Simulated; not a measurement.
# TlCl, a composed functional: a self-consistent calculation at fixed positions

Program: an electronic-structure code (development build), plane waves with its own PAW datasets. The cell matches entry 1011364 of the Crystallography Open Database, at 1.081 times its volume per atom.

## Input

Lengths are in Å, energies in eV and positions fractional. Keys for the starting density, mixing and convergence are left out.

```yaml
crystal:
  lattice:
    - [3.930951, 0.0, 0.0]
    - [0.0, 3.930951, 0.0]
    - [0.0, 0.0, 3.930951]
  atoms:
    - { symbol: Tl, position: [0.0, 0.0, 0.0] }
    - { symbol: Cl, position: [0.5, 0.5, 0.5] }
kpoints:
  mp_grid: { grid: [3, 3, 3], shift: [0, 0, 0] }
magnetization:
  spin_polarized: false
scf:
  occupations: { method: fermi_dirac }
hamiltonian:
  pseudopotentials: { kind: paw }
  xc:
    exchange: hjs_pbesol
    correlation: pbesol
    exx: { coeff: 0.172, omega: 0.195 }
basis:
  ecutwfc: 420
```

## Result

The hybrid ran on the mesh above. Its free energy and density were then corrected to a 5×5×5 mesh, by adding the change that a PBEsol run showed between the two meshes.

- Free energy: -12391.1756 eV per cell, -6195.5878 eV per atom (its zero depends on the PAW datasets)
- Valence electrons: 20
- k-points at the start of the run: 4
- Spin: not polarised

Electrons near each atom are the smooth valence density's integral over a sphere (radii in Å: Tl 1.40, Cl 1.28). The spheres may overlap, only waves up to 11 Å⁻¹ are summed, and the values aren't ionic charges.

| Atom | Electrons |
|---|---|
| Tl 1 | 11.09 |
| Cl 2 | 6.14 |

Long-wave Fourier components of the smooth valence density, as its integral over the cell times exp(-iG·r), in electrons:

| h k l | d, Å | Re | Im |
|---|---|---|---|
| 0 0 1 | 3.931 | 3.90 | 0.00 |
| 0 1 0 | 3.931 | 3.90 | 0.00 |
| 1 0 0 | 3.931 | 3.90 | 0.00 |
| 0 1 1 | 2.780 | 9.49 | 0.00 |
| 0 1 -1 | 2.780 | 9.49 | 0.00 |
| 1 0 1 | 2.780 | 9.49 | 0.00 |
| 1 0 -1 | 2.780 | 9.49 | 0.00 |
| 1 1 0 | 2.780 | 9.49 | 0.00 |
| 1 -1 0 | 2.780 | 9.49 | 0.00 |
| 1 1 1 | 2.269 | 2.88 | 0.00 |
| 1 1 -1 | 2.269 | 2.88 | 0.00 |
| 1 -1 1 | 2.269 | 2.88 | 0.00 |
| 1 -1 -1 | 2.269 | 2.88 | 0.00 |
| 0 0 2 | 1.966 | 4.98 | 0.00 |

This state isn't known to be the ground state.
